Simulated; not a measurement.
# F8Ba2Ni2, a composed functional: a self-consistent calculation at fixed positions

Program: an electronic-structure code (development build), plane waves with its own PAW datasets. The cell is a known structure type with other elements put in, at an estimated volume. It was generated, and needn't be a real material.

## Input

Lengths are in Å, energies in eV and positions fractional. Keys for the starting density, mixing and convergence are left out.

```yaml
crystal:
  lattice:
    - [4.50184515, 0.0, 0.0]
    - [2.25092308, -7.02633805, 0.0]
    - [0.0, 0.0, -5.58305215]
  atoms:
    - { symbol: F, position: [0.9321, 0.1358, 0.965] }
    - { symbol: F, position: [0.0679, 0.8642, 0.465] }
    - { symbol: F, position: [0.4812, 0.0376, 0.6635] }
    - { symbol: F, position: [0.5188, 0.9624, 0.1635] }
    - { symbol: F, position: [0.302, 0.396, 0.7573] }
    - { symbol: F, position: [0.698, 0.604, 0.2573] }
    - { symbol: F, position: [0.3291, 0.3418, 0.245] }
    - { symbol: F, position: [0.6709, 0.6582, 0.745] }
    - { symbol: Ba, position: [0.137, 0.726, 0.0] }
    - { symbol: Ba, position: [0.863, 0.274, 0.5] }
    - { symbol: Ni, position: [0.4074, 0.1852, 0.9761] }
    - { symbol: Ni, position: [0.5926, 0.8148, 0.4761] }
kpoints:
  mp_grid: { grid: [4, 3, 3], shift: [0.0, 0.0, 0.0] }
magnetization:
  spin_polarized: false
scf:
  occupations: { method: fermi_dirac }
  lower_state_search: "off"
hamiltonian:
  pseudopotentials: { kind: paw }
  xc: { exchange: { rpw86: 0.73, b88: 0.27 }, correlation: pbesol }
basis:
  ecutwfc: 420
```

## Result

- Free energy: -30282.2470 eV per cell, -2523.5206 eV per atom (its zero depends on the PAW datasets)
- Energy extrapolated to zero smearing: -30282.1226 eV per cell
- Valence electrons: 112
- k-points at the start of the run: 14
- Spin: not polarised

Electrons near each atom are the smooth valence density's integral over a sphere (radii in Å: F 0.96, Ba 1.40, Ni 1.38). The spheres may overlap, only waves up to 11 Å⁻¹ are summed, and the values aren't ionic charges.

| Atom | Electrons |
|---|---|
| F 1 | 6.66 |
| F 2 | 6.66 |
| F 3 | 6.72 |
| F 4 | 6.72 |
| F 5 | 6.71 |
| F 6 | 6.71 |
| F 7 | 6.72 |
| F 8 | 6.72 |
| Ba 9 | 7.31 |
| Ba 10 | 7.31 |
| Ni 11 | 17.91 |
| Ni 12 | 17.91 |

Long-wave Fourier components of the smooth valence density, as its integral over the cell times exp(-iG·r), in electrons:

| h k l | d, Å | Re | Im |
|---|---|---|---|
| 0 1 0 | 7.026 | 14.8 | 0.00 |
| 0 1 1 | 4.371 | 5.92 | -25.1 |
| 0 1 -1 | 4.371 | -5.92 | -25.1 |
| 1 0 0 | 4.287 | -29.2 | 0.00 |
| 1 1 0 | 4.287 | -29.2 | 0.00 |
| 0 2 0 | 3.513 | -21.0 | 0.00 |
| 1 0 1 | 3.400 | 3.23 | -17.2 |
| 1 0 -1 | 3.400 | -3.23 | -17.2 |
| 1 1 1 | 3.400 | -3.23 | 17.2 |
| 1 1 -1 | 3.400 | 3.23 | 17.2 |
| 1 -1 0 | 3.246 | 11.7 | 0.00 |
| 1 2 0 | 3.246 | 11.7 | 0.00 |
| 0 2 1 | 2.974 | 9.03 | -28.6 |
| 0 2 -1 | 2.974 | -9.03 | -28.6 |

This state isn't known to be the ground state.
